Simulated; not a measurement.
# Br6B2Cl, r2SCAN: a self-consistent calculation at fixed positions

Program: an electronic-structure code (development build), plane waves with its own PAW datasets. The cell is a crystal's, with a point defect. It was generated, and needn't be a real material.

## Input

Lengths are in Å, energies in eV and positions fractional. Keys for the starting density, mixing and convergence are left out.

```yaml
crystal:
  lattice:
    - [6.700726, 8.6e-05, -0.002938]
    - [-3.350289, 5.799999, 0.007392]
    - [-0.003148, 0.007328, 7.170108]
  atoms:
    - { symbol: Br, position: [0.327763, 0.9946, 0.242071] }
    - { symbol: Br, position: [0.309765, 0.323148, 0.763541] }
    - { symbol: Br, position: [0.995693, 0.332099, 0.252433] }
    - { symbol: Br, position: [0.676396, 0.028876, 0.751726] }
    - { symbol: Br, position: [0.657454, 0.652042, 0.266576] }
    - { symbol: Br, position: [0.987501, 0.640876, 0.754379] }
    - { symbol: B, position: [0.321282, 0.649234, 0.235023] }
    - { symbol: B, position: [0.673379, 0.328961, 0.759925] }
    - { symbol: Cl, position: [0.659916, 0.351661, 0.055209] }
kpoints:
  mp_grid: { grid: [3, 3, 3], shift: [0.5, 0.0, 0.5] }
magnetization:
  spin_polarized: false
scf:
  occupations: { method: methfessel_paxton, width: 0.0334 }
  lower_state_search: "off"
hamiltonian:
  pseudopotentials: { kind: paw }
  xc: r2scan
basis:
  ecutwfc: 500
```

## Result

- Free energy: -18151.9750 eV per cell, -2016.8861 eV per atom (its zero depends on the PAW datasets)
- Energy extrapolated to zero smearing: -18151.9749 eV per cell
- Valence electrons: 55
- k-points at the start of the run: 14
- Spin: not polarised

Electrons near each atom are the smooth valence density's integral over a sphere (radii in Å: Br 1.40, B 1.15, Cl 1.28). The spheres may overlap, only waves up to 11 Å⁻¹ are summed, and the values aren't ionic charges.

| Atom | Electrons |
|---|---|
| Br 1 | 5.94 |
| Br 2 | 5.94 |
| Br 3 | 5.99 |
| Br 4 | 6.09 |
| Br 5 | 5.96 |
| Br 6 | 6.06 |
| B 7 | 2.12 |
| B 8 | 2.46 |
| Cl 9 | 6.24 |

Long-wave Fourier components of the smooth valence density, as its integral over the cell times exp(-iG·r), in electrons:

| h k l | d, Å | Re | Im |
|---|---|---|---|
| 0 0 1 | 7.170 | 6.47 | -1.79 |
| 1 0 0 | 5.802 | -4.11 | 4.85 |
| 1 -1 0 | 5.802 | -5.32 | -5.20 |
| 0 1 0 | 5.800 | -6.67 | -6.62 |
| 1 -1 -1 | 4.514 | -3.21 | -4.53 |
| 0 1 1 | 4.514 | 0.44 | -3.42 |
| 1 0 1 | 4.511 | -4.82 | 4.91 |
| 1 0 -1 | 4.510 | -0.45 | 1.37 |
| 1 -1 1 | 4.506 | -1.03 | -5.02 |
| 0 1 -1 | 4.505 | -5.76 | -5.48 |
| 0 0 2 | 3.585 | -21.5 | -1.36 |
| 2 -1 0 | 3.350 | -3.06 | -0.07 |
| 1 1 0 | 3.349 | -3.39 | -0.96 |
| 1 -2 0 | 3.349 | -4.28 | 0.71 |

This state isn't known to be the ground state.
